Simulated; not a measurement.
# NiH2, PBE +U with spin-orbit coupling: a self-consistent calculation at fixed positions

Program: an electronic-structure code (development build), plane waves with its own PAW datasets. The cell is a known structure type with other elements put in, at an estimated volume. It was generated, and needn't be a real material.

## Input

Lengths are in Å, energies in eV and positions fractional. Keys for the starting density, mixing and convergence are left out.

```yaml
crystal:
  lattice:
    - [-1.64714, 1.64714, 2.082859]
    - [1.64714, -1.64714, 2.082859]
    - [1.64714, 1.64714, -2.082859]
  atoms:
    - { symbol: Ni, position: [0.0, 0.0, 0.0], spin: 2, spin_axis: [0.52712, 0.52712, -0.66656] }
    - { symbol: H, position: [0.75, 0.25, 0.5] }
    - { symbol: H, position: [0.25, 0.75, 0.5] }
kpoints:
  mp_grid: { grid: [7, 7, 8], shift: [0.0, 0.0, 0.5] }
magnetization:
  noncollinear: true
  spin_orbit: true
scf:
  occupations: { method: fermi_dirac, width: 0.0266 }
hamiltonian:
  pseudopotentials: { kind: paw_fr }
  xc: pbe
  hubbard:
    projectors: all-electron-ortho-atomic
    sites: [{ species: Ni, l: d, u_eff: 3.63 }]
basis:
  ecutwfc: 420
```

## Result

- Free energy: -5869.2552 eV per cell, -1956.4184 eV per atom (its zero depends on the PAW datasets)
- Energy extrapolated to zero smearing: -5869.2548 eV per cell
- Valence electrons: 20
- k-points at the start of the run: 112
- Spin: spinor wavefunctions, with every site's spin moment under 0.01 μB

Electrons near each atom are the smooth valence density's integral over a sphere (radii in Å: Ni 1.38, H 0.66). The spheres may overlap, only waves up to 11 Å⁻¹ are summed, and the values aren't ionic charges.

| Atom | Electrons |
|---|---|
| Ni 1 | 17.46 |
| H 2 | 0.57 |
| H 3 | 0.57 |

Eigenvalues of the Hubbard occupation matrices (spin and orbital together):

- Ni 1 3d: 0.80 0.80 0.86 0.86 0.86 0.86 0.98 0.98 0.98 0.98

Long-wave Fourier components of the smooth valence density, as its integral over the cell times exp(-iG·r), in electrons:

| h k l | d, Å | Re | Im |
|---|---|---|---|
| 0 1 -1 | 2.584 | 12.6 | 0.00 |
| 1 0 0 | 2.584 | 12.6 | 0.00 |
| 0 1 0 | 2.584 | 12.6 | 0.00 |
| 1 0 -1 | 2.584 | 12.6 | 0.00 |
| 0 0 1 | 2.329 | 10.8 | 0.00 |
| 1 -1 0 | 2.329 | 10.8 | 0.00 |
| 1 1 -1 | 2.083 | 10.1 | 0.00 |
| 1 -1 1 | 1.647 | 9.33 | 0.00 |
| 1 -1 -1 | 1.647 | 9.33 | 0.00 |
| 0 2 -1 | 1.553 | 8.70 | 0.00 |
| 1 1 0 | 1.553 | 8.70 | 0.00 |
| 1 1 -2 | 1.553 | 8.70 | 0.00 |
| 2 0 -1 | 1.553 | 8.70 | 0.00 |
| 0 1 1 | 1.389 | 7.15 | 0.00 |

This state isn't known to be the ground state.
